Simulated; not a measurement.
# HoNi2Si2, a composed functional: a self-consistent calculation at fixed positions

Program: an electronic-structure code (development build), plane waves with its own PAW datasets. The cell is a known structure type with other elements put in, then strained and with its atoms displaced. It was generated, and needn't be a real material.

## Input

Lengths are in Å, energies in eV and positions fractional. Keys for the starting density, mixing and convergence are left out.

```yaml
crystal:
  lattice:
    - [0.027871, 3.721575, 0.060285]
    - [3.842909, 0.027871, -0.018849]
    - [1.958258, 1.801583, -4.575432]
  atoms:
    - { symbol: Ho, position: [0.011614, 0.998555, 0.992687] }
    - { symbol: Ni, position: [0.756006, 0.215179, 0.504616] }
    - { symbol: Ni, position: [0.250089, 0.765138, 0.512676] }
    - { symbol: Si, position: [0.38316, 0.382468, 0.236989] }
    - { symbol: Si, position: [0.601363, 0.630241, 0.739158] }
kpoints:
  mp_grid: { grid: [5, 5, 4], shift: [0.5, 0.0, 0.0] }
magnetization:
  spin_polarized: false
scf:
  occupations: { method: gaussian, width: 0.0104 }
  lower_state_search: "off"
hamiltonian:
  pseudopotentials: { kind: paw }
  xc:
    exchange: { pbe: { weight: 1.0, kappa: 1.161, mu: 0.2009 } }
    correlation: lyp
basis:
  ecutwfc: 420
```

## Result

- Free energy: -24232.5165 eV per cell, -4846.5033 eV per atom (its zero depends on the PAW datasets)
- Energy extrapolated to zero smearing: -24232.5156 eV per cell
- Valence electrons: 65
- k-points at the start of the run: 51
- Spin: not polarised

Electrons near each atom are the smooth valence density's integral over a sphere (radii in Å: Ho 1.40, Ni 1.38, Si 1.40). The spheres may overlap, only waves up to 11 Å⁻¹ are summed, and the values aren't ionic charges.

| Atom | Electrons |
|---|---|
| Ho 1 | 19.20 |
| Ni 2 | 18.42 |
| Ni 3 | 18.47 |
| Si 4 | 4.09 |
| Si 5 | 4.56 |

Long-wave Fourier components of the smooth valence density, as the integral over the cell of the density times exp(-iG·r), in electrons:

| h k l | d, Å | Re | Im |
|---|---|---|---|
| 0 0 1 | 4.594 | -14.6 | 2.52 |
| 0 1 1 | 3.558 | 7.36 | 0.71 |
| 0 1 0 | 3.532 | 17.3 | 0.53 |
| 1 0 0 | 3.487 | 12.9 | -1.24 |
| 1 0 1 | 3.410 | 13.0 | -0.68 |
| 1 1 1 | 2.693 | -11.4 | 0.23 |
| 1 -1 0 | 2.653 | -11.3 | 1.20 |
| 0 1 2 | 2.407 | 17.0 | 0.98 |
| 1 0 -1 | 2.403 | 10.8 | -1.39 |
| 0 1 -1 | 2.383 | 8.79 | -0.86 |
| 1 1 0 | 2.340 | 34.5 | 0.28 |
| 1 0 2 | 2.328 | 10.8 | 0.44 |
| 1 -1 -1 | 2.328 | 34.1 | -2.04 |
| 1 1 2 | 2.307 | 33.8 | -1.23 |

This state isn't known to be the ground state. Spin polarisation was switched off, and a magnetic state may lie much lower.
